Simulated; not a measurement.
# Ir2V2, r2SCAN: a self-consistent calculation at fixed positions

Program: an electronic-structure code (development build), plane waves with its own PAW datasets. The cell is strained, with displaced atoms. It was generated, and needn't be a real material.

## Input

Lengths are in Å, energies in eV and positions fractional. Keys for the starting density, mixing and convergence are left out.

```yaml
crystal:
  lattice:
    - [3.881196, 0.035998, -0.01836]
    - [0.035998, 3.923314, -0.077552]
    - [-0.017246, -0.072843, 3.713488]
  atoms:
    - { symbol: Ir, position: [0.939199, 0.00627, 0.998445] }
    - { symbol: V, position: [0.86485, 0.44945, 0.442619] }
    - { symbol: V, position: [0.406903, 0.026633, 0.422762] }
    - { symbol: Ir, position: [0.458459, 0.542026, 0.025916] }
kpoints:
  mp_grid: { grid: [5, 5, 5], shift: [0.0, 0.5, 0.0] }
magnetization:
  spin_polarized: false
scf:
  occupations: { method: fermi_dirac }
  lower_state_search: "off"
hamiltonian:
  pseudopotentials: { kind: paw }
  xc: r2scan
basis:
  ecutwfc: 500
```

## Result

- Free energy: -29732.3174 eV per cell, -7433.0794 eV per atom (its zero depends on the PAW datasets)
- Energy extrapolated to zero smearing: -29732.2424 eV per cell
- Valence electrons: 60
- k-points at the start of the run: 63
- Spin: not polarised

Electrons near each atom are the smooth valence density's integral over a sphere (radii in Å: Ir 1.40, V 1.40). The spheres may overlap, only waves up to 11 Å⁻¹ are summed, and the values aren't ionic charges.

| Atom | Electrons |
|---|---|
| Ir 1 | 16.32 |
| V 2 | 12.84 |
| V 3 | 12.74 |
| Ir 4 | 16.41 |

Long-wave Fourier components of the smooth valence density, as the integral over the cell of the density times exp(-iG·r), in electrons:

| h k l | d, Å | Re | Im |
|---|---|---|---|
| 0 1 0 | 3.921 | 0.78 | -2.03 |
| 1 0 0 | 3.881 | -2.18 | 3.38 |
| 0 0 1 | 3.711 | 6.19 | -9.73 |
| 1 1 0 | 2.783 | 7.73 | -7.41 |
| 0 1 -1 | 2.750 | 1.65 | 4.91 |
| 1 -1 0 | 2.733 | 3.75 | -1.01 |
| 1 0 -1 | 2.694 | 1.07 | -3.31 |
| 1 0 1 | 2.670 | 0.36 | 2.06 |
| 0 1 1 | 2.644 | -0.52 | 5.74 |
| 1 1 -1 | 2.264 | 24.4 | 7.62 |
| 1 -1 1 | 2.223 | 18.6 | 16.2 |
| 1 1 1 | 2.191 | 16.8 | 12.2 |
| 1 -1 -1 | 2.179 | 23.2 | 9.48 |
| 0 2 0 | 1.960 | 19.8 | -1.74 |

This state isn't known to be the ground state.
